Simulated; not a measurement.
# Tm4Rb2Au2S8, r2SCAN: a self-consistent calculation at fixed positions

Program: an electronic-structure code (development build), plane waves with its own PAW datasets. The cell is a known structure type with other elements put in, at an estimated volume. It was generated, and needn't be a real material.

## Input

Lengths are in Å, energies in eV and positions fractional. Keys for the starting density, mixing and convergence are left out.

```yaml
crystal:
  lattice:
    - [4.025541, 0.0, 0.0]
    - [2.01277, -6.893349, 0.0]
    - [0.0, 0.0, -13.89239]
  atoms:
    - { symbol: Tm, position: [0.36584, 0.26832, 0.93801] }
    - { symbol: Tm, position: [0.63416, 0.73168, 0.43801] }
    - { symbol: Tm, position: [0.63416, 0.73168, 0.06199] }
    - { symbol: Tm, position: [0.36584, 0.26832, 0.56199] }
    - { symbol: Rb, position: [0.10763, 0.78474, 0.75] }
    - { symbol: Rb, position: [0.89237, 0.21526, 0.25] }
    - { symbol: Au, position: [0.83481, 0.33038, 0.75] }
    - { symbol: Au, position: [0.16519, 0.66962, 0.25] }
    - { symbol: S, position: [0.42618, 0.14764, 0.75] }
    - { symbol: S, position: [0.57382, 0.85236, 0.25] }
    - { symbol: S, position: [0.26137, 0.47726, 0.39046] }
    - { symbol: S, position: [0.73863, 0.52274, 0.89046] }
    - { symbol: S, position: [0.73863, 0.52274, 0.60954] }
    - { symbol: S, position: [0.26137, 0.47726, 0.10954] }
    - { symbol: S, position: [0.0, 0.0, 0.0] }
    - { symbol: S, position: [0.0, 0.0, 0.5] }
kpoints:
  mp_grid: { grid: [5, 3, 2], shift: [0.5, 0.5, 0.0] }
magnetization:
  spin_polarized: false
scf:
  occupations: { method: cold, width: 0.1293 }
  lower_state_search: standard
hamiltonian:
  pseudopotentials: { kind: paw }
  xc: r2scan
basis:
  ecutwfc: 500
```

## Result

- Free energy: -91841.5644 eV per cell, -5740.0978 eV per atom (its zero depends on the PAW datasets)
- Energy extrapolated to zero smearing: -91841.5566 eV per cell
- Valence electrons: 196
- k-points at the start of the run: 16
- Spin: not polarised

Electrons near each atom are the smooth valence density's integral over a sphere (radii in Å: Tm 1.40, Rb 1.40, Au 1.40, S 1.32). The spheres may overlap, only waves up to 11 Å⁻¹ are summed, and the values aren't ionic charges.

| Atom | Electrons |
|---|---|
| Tm 1 | 20.78 |
| Tm 2 | 20.78 |
| Tm 3 | 20.78 |
| Tm 4 | 20.78 |
| Rb 5 | 7.48 |
| Rb 6 | 7.48 |
| Au 7 | 18.15 |
| Au 8 | 18.15 |
| S 9 | 5.53 |
| S 10 | 5.53 |
| S 11 | 5.47 |
| S 12 | 5.47 |
| S 13 | 5.47 |
| S 14 | 5.47 |
| S 15 | 5.32 |
| S 16 | 5.32 |

Long-wave Fourier components of the smooth valence density, as its integral over the cell times exp(-iG·r), in electrons:

| h k l | d, Å | Re | Im |
|---|---|---|---|
| 0 0 2 | 6.946 | 14.4 | 0.00 |
| 0 1 0 | 6.893 | -26.8 | 0.00 |
| 0 1 1 | 6.175 | 52.3 | 0.00 |
| 0 1 -1 | 6.175 | -52.3 | 0.00 |
| 0 1 2 | 4.893 | 6.21 | 0.00 |
| 0 1 -2 | 4.893 | 6.21 | 0.00 |
| 1 0 0 | 3.864 | -24.6 | 0.00 |
| 1 1 0 | 3.864 | -24.6 | 0.00 |
| 0 1 3 | 3.844 | 43.2 | 0.00 |
| 0 1 -3 | 3.844 | -43.2 | 0.00 |
| 1 0 1 | 3.723 | -2.99 | 0.00 |
| 1 0 -1 | 3.723 | 2.99 | 0.00 |
| 1 1 1 | 3.723 | 2.99 | 0.00 |
| 1 1 -1 | 3.723 | -2.99 | 0.00 |

This state isn't known to be the ground state.
